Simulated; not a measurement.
# VK3O8C, PBE: a self-consistent calculation at fixed positions

Program: an electronic-structure code (development build), plane waves with its own PAW datasets. The cell is strained, with displaced atoms. It was generated, and needn't be a real material.

## Input

Lengths are in Å, energies in eV and positions fractional. Keys for the starting density, mixing and convergence are left out.

```yaml
crystal:
  lattice:
    - [4.62021, 4.570235, -0.071902]
    - [4.534923, -4.487673, 0.073599]
    - [3.09304, 0.101509, -4.709503]
  atoms:
    - { symbol: V, position: [0.410154, 0.404436, 0.798209] }
    - { symbol: K, position: [0.015476, 0.005006, 0.70333] }
    - { symbol: K, position: [0.766517, 0.324494, 0.164991] }
    - { symbol: K, position: [0.33304, 0.771051, 0.161837] }
    - { symbol: O, position: [0.316776, 0.293975, 0.149989] }
    - { symbol: O, position: [0.67091, 0.660998, 0.713503] }
    - { symbol: O, position: [0.638397, 0.647119, 0.361586] }
    - { symbol: O, position: [0.921403, 0.918103, 0.306287] }
    - { symbol: O, position: [0.429393, 0.145809, 0.723317] }
    - { symbol: O, position: [0.159943, 0.440698, 0.714669] }
    - { symbol: O, position: [0.655915, 0.24068, 0.717933] }
    - { symbol: O, position: [0.223352, 0.633138, 0.750545] }
    - { symbol: C, position: [0.771335, 0.755847, 0.439102] }
kpoints:
  mp_grid: { grid: [3, 3, 4], shift: [0.0, 0.0, 0.0] }
magnetization:
  spin_polarized: false
scf:
  occupations: { method: fermi_dirac }
  lower_state_search: "off"
hamiltonian:
  pseudopotentials: { kind: paw }
  xc: pbe
basis:
  ecutwfc: 420
```

## Result

- Free energy: -12317.2256 eV per cell, -947.4789 eV per atom (its zero depends on the PAW datasets)
- Energy extrapolated to zero smearing: -12317.2256 eV per cell
- Valence electrons: 92
- k-points at the start of the run: 19
- Spin: not polarised

Electrons near each atom are the smooth valence density's integral over a sphere (radii in Å: V 1.40, K 1.40, O 0.95, C 1.06). The spheres may overlap, only waves up to 11 Å⁻¹ are summed, and the values aren't ionic charges.

| Atom | Electrons |
|---|---|
| V 1 | 14.30 |
| K 2 | 7.83 |
| K 3 | 7.87 |
| K 4 | 7.86 |
| O 5 | 5.66 |
| O 6 | 5.95 |
| O 7 | 5.82 |
| O 8 | 6.07 |
| O 9 | 5.60 |
| O 10 | 5.78 |
| O 11 | 5.58 |
| O 12 | 5.77 |
| C 13 | 5.98 |

Long-wave Fourier components of the smooth valence density, as its integral over the cell times exp(-iG·r), in electrons:

| h k l | d, Å | Re | Im |
|---|---|---|---|
| 0 1 0 | 5.850 | -12.3 | -3.81 |
| 1 0 0 | 5.839 | -12.5 | -3.68 |
| 1 0 1 | 4.851 | 6.64 | -17.2 |
| 0 0 1 | 4.708 | -0.97 | 16.2 |
| 0 1 1 | 4.695 | 6.78 | -17.7 |
| 1 -1 0 | 4.527 | 17.6 | -1.68 |
| 1 1 1 | 4.364 | -13.1 | 1.24 |
| 1 1 0 | 3.827 | 11.0 | 11.5 |
| 1 -1 1 | 3.316 | -7.82 | 4.56 |
| 1 -1 -1 | 3.213 | -8.30 | -4.27 |
| 2 0 1 | 3.185 | 7.59 | 19.9 |
| 0 1 -1 | 3.111 | -13.4 | -0.41 |
| 0 2 1 | 3.100 | 5.78 | 21.7 |
| 1 0 -1 | 3.066 | -14.1 | -3.14 |

This state isn't known to be the ground state.
